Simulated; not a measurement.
# Au2K, r2SCAN with spin-orbit coupling: a self-consistent calculation at fixed positions

Program: an electronic-structure code (development build), plane waves with its own PAW datasets. The cell is a known structure type with other elements put in, at an estimated volume. It was generated, and needn't be a real material.

## Input

Lengths are in Å, energies in eV and positions fractional. Keys for the starting density, mixing and convergence are left out.

```yaml
crystal:
  lattice:
    - [5.023814, 0.0, 0.0]
    - [-2.511907, 4.350754, 0.0]
    - [0.0, 0.0, 3.285126]
  atoms:
    - { symbol: Au, position: [0.3333, 0.6667, 0.5] }
    - { symbol: Au, position: [0.6666, 0.3333, 0.5] }
    - { symbol: K, position: [0.0, 0.0, 0.0] }
kpoints:
  mp_grid: { grid: [4, 4, 6], shift: [0.0, 0.0, 0.0] }
magnetization:
  noncollinear: true
  spin_orbit: true
scf:
  occupations: { method: fermi_dirac }
hamiltonian:
  pseudopotentials: { kind: paw_fr }
  xc: r2scan
basis:
  ecutwfc: 500
```

## Result

- Free energy: -27819.3236 eV per cell, -9273.1079 eV per atom (its zero depends on the PAW datasets)
- Energy extrapolated to zero smearing: -27819.3143 eV per cell
- Valence electrons: 47
- k-points at the start of the run: 28
- Spin: spinor wavefunctions, with every site's spin moment under 0.01 μB

Electrons near each atom are the smooth valence density's integral over a sphere (radii in Å: Au 1.40, K 1.40). The spheres may overlap, only waves up to 11 Å⁻¹ are summed, and the values aren't ionic charges.

| Atom | Electrons |
|---|---|
| Au 1 | 17.76 |
| Au 2 | 17.76 |
| K 3 | 7.90 |

Long-wave Fourier components of the smooth valence density, as its integral over the cell times exp(-iG·r), in electrons:

| h k l | d, Å | Re | Im |
|---|---|---|---|
| 0 1 0 | 4.351 | -8.47 | 0.00 |
| 1 0 0 | 4.351 | -8.48 | 0.00 |
| 1 -1 0 | 4.351 | -8.48 | 0.00 |
| 0 0 1 | 3.285 | -19.8 | 0.00 |
| 0 1 1 | 2.622 | 14.7 | 0.00 |
| 0 1 -1 | 2.622 | 14.7 | 0.00 |
| 1 0 1 | 2.622 | 14.7 | 0.00 |
| 1 0 -1 | 2.622 | 14.7 | 0.00 |
| 1 -1 1 | 2.622 | 14.7 | 0.00 |
| 1 -1 -1 | 2.622 | 14.7 | 0.00 |
| 1 1 0 | 2.512 | 23.7 | 0.01 |
| 1 -2 0 | 2.512 | 23.7 | 0.01 |
| 2 -1 0 | 2.512 | 23.7 | 0.01 |
| 0 2 0 | 2.175 | -4.68 | 0.00 |

This state isn't known to be the ground state.
